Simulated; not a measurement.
# Sb2Mn2Au2, PBE: a self-consistent calculation at fixed positions

Program: an electronic-structure code (development build), plane waves with its own PAW datasets. The cell is a crystal's, with a point defect. It was generated, and needn't be a real material.

## Input

Lengths are in Å, energies in eV and positions fractional. Keys for the starting density, mixing and convergence are left out.

```yaml
crystal:
  lattice:
    - [-6.294684, 3.080981, 3.405407]
    - [3.124326, 0.146275, 3.213099]
    - [3.214533, 3.159296, 0.056068]
  atoms:
    - { symbol: Sb, position: [0.251416, 0.748669, 0.784391] }
    - { symbol: Mn, position: [0.777826, 0.233677, 0.27076] }
    - { symbol: Au, position: [0.116539, 0.352676, 0.399374] }
    - { symbol: Au, position: [0.629198, 0.906117, 0.883931] }
    - { symbol: Sb, position: [0.009575, 0.961821, 0.047597] }
    - { symbol: Mn, position: [0.511464, 0.492097, 0.522358] }
kpoints:
  mp_grid: { grid: [3, 5, 5], shift: [0.0, 0.5, 0.0] }
magnetization:
  spin_polarized: false
scf:
  occupations: { method: fermi_dirac }
  lower_state_search: "off"
hamiltonian:
  pseudopotentials: { kind: paw }
  xc: pbe
basis:
  ecutwfc: 420
```

## Result

- Free energy: -47059.0702 eV per cell, -7843.1784 eV per atom (its zero depends on the PAW datasets)
- Energy extrapolated to zero smearing: -47058.8362 eV per cell
- Valence electrons: 98
- k-points at the start of the run: 38
- Spin: not polarised

Electrons near each atom are the smooth valence density's integral over a sphere (radii in Å: Sb 1.40, Mn 1.40, Au 1.40). The spheres may overlap, only waves up to 11 Å⁻¹ are summed, and the values aren't ionic charges.

| Atom | Electrons |
|---|---|
| Sb 1 | 13.16 |
| Mn 2 | 14.16 |
| Au 3 | 18.23 |
| Au 4 | 17.93 |
| Sb 5 | 13.23 |
| Mn 6 | 14.10 |

Long-wave Fourier components of the smooth valence density, as its integral over the cell times exp(-iG·r), in electrons:

| h k l | d, Å | Re | Im |
|---|---|---|---|
| 1 0 0 | 7.411 | 2.72 | 1.55 |
| 1 -1 -1 | 3.845 | -6.84 | -0.25 |
| 0 1 0 | 3.787 | 2.72 | -2.72 |
| 0 0 1 | 3.745 | -1.76 | -1.83 |
| 0 1 1 | 3.745 | 3.75 | 27.8 |
| 2 0 0 | 3.705 | 1.24 | -26.0 |
| 1 0 -1 | 3.657 | -3.28 | 28.4 |
| 1 -1 0 | 3.519 | -1.19 | 25.1 |
| 1 1 0 | 3.243 | 15.9 | 1.00 |
| 2 -1 -1 | 3.156 | 14.9 | -6.67 |
| 1 0 1 | 3.098 | 13.8 | -8.45 |
| 1 1 1 | 2.996 | -3.92 | 2.03 |
| 2 0 -1 | 2.953 | -7.95 | 1.95 |
| 2 -1 0 | 2.793 | -4.57 | -2.84 |

This state isn't known to be the ground state.
